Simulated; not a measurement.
# Br4Ca2Bi2Na2Se4, a composed functional: a self-consistent calculation at fixed positions

Program: an electronic-structure code (development build), plane waves with its own PAW datasets. The cell is a stack of two films. It was generated, and needn't be a real material.

## Input

Lengths are in Å, energies in eV and positions fractional. Keys for the starting density, mixing and convergence are left out.

```yaml
crystal:
  lattice:
    - [4.069487, -0.06046, 0.100603]
    - [-0.862788, -8.108036, -0.057424]
    - [0.284656, 0.046497, 12.144638]
  atoms:
    - { symbol: Br, position: [0.767467, 0.886015, 0.390689] }
    - { symbol: Br, position: [0.974164, 0.348216, 0.268646] }
    - { symbol: Br, position: [0.40288, 0.017709, 0.08159] }
    - { symbol: Br, position: [0.355298, 0.629179, 0.131269] }
    - { symbol: Ca, position: [0.806672, 0.844204, 0.102924] }
    - { symbol: Ca, position: [0.398712, 0.349264, 0.104212] }
    - { symbol: Bi, position: [0.180034, 0.472966, 0.523313] }
    - { symbol: Bi, position: [0.536778, 0.364622, 0.773122] }
    - { symbol: Na, position: [0.874725, 0.933862, 0.623714] }
    - { symbol: Na, position: [0.296768, 0.833448, 0.891326] }
    - { symbol: Se, position: [0.198454, 0.607758, 0.705331] }
    - { symbol: Se, position: [0.658597, 0.524803, 0.967235] }
    - { symbol: Se, position: [0.464902, 0.22993, 0.575478] }
    - { symbol: Se, position: [0.937721, 0.121887, 0.846433] }
kpoints:
  mp_grid: { grid: [5, 3, 2], shift: [0.0, 0.5, 0.0] }
magnetization:
  spin_polarized: false
scf:
  occupations: { method: fermi_dirac }
  lower_state_search: "off"
hamiltonian:
  pseudopotentials: { kind: paw }
  xc: { exchange: r2scan, correlation: pbe }
basis:
  ecutwfc: 500
```

## Result

- Free energy: -64529.0649 eV per cell, -4609.2189 eV per atom (its zero depends on the PAW datasets)
- Energy extrapolated to zero smearing: -64528.9997 eV per cell
- Valence electrons: 160
- k-points at the start of the run: 16
- Spin: not polarised

Electrons near each atom are the smooth valence density's integral over a sphere (radii in Å: Br 1.40, Ca 1.40, Bi 1.40, Na 1.40, Se 1.40). The spheres may overlap, only waves up to 11 Å⁻¹ are summed, and the values aren't ionic charges.

| Atom | Electrons |
|---|---|
| Br 1 | 6.06 |
| Br 2 | 6.20 |
| Br 3 | 6.43 |
| Br 4 | 6.53 |
| Ca 5 | 8.83 |
| Ca 6 | 8.94 |
| Bi 7 | 12.80 |
| Bi 8 | 12.73 |
| Na 9 | 8.17 |
| Na 10 | 8.23 |
| Se 11 | 15.25 |
| Se 12 | 15.35 |
| Se 13 | 15.17 |
| Se 14 | 14.99 |

Long-wave Fourier components of the smooth valence density, as its integral over the cell times exp(-iG·r), in electrons:

| h k l | d, Å | Re | Im |
|---|---|---|---|
| 0 0 1 | 12.133 | 13.8 | 35.3 |
| 0 1 0 | 8.120 | -21.2 | -12.3 |
| 0 1 -1 | 6.776 | -8.12 | 16.6 |
| 0 1 1 | 6.720 | 10.7 | 4.74 |
| 0 0 2 | 6.067 | 8.48 | -19.2 |
| 0 1 -2 | 4.881 | -2.89 | -6.42 |
| 0 1 2 | 4.839 | -1.02 | 10.7 |
| 0 2 0 | 4.060 | 11.1 | 8.68 |
| 1 0 0 | 4.050 | -10.6 | -6.41 |
| 0 0 3 | 4.045 | -10.7 | 1.98 |
| 1 0 1 | 3.897 | -1.70 | 14.1 |
| 0 2 -1 | 3.861 | -11.3 | -6.03 |
| 0 2 1 | 3.840 | 23.3 | 0.42 |
| 1 0 -1 | 3.788 | -16.3 | 12.0 |

This state isn't known to be the ground state.
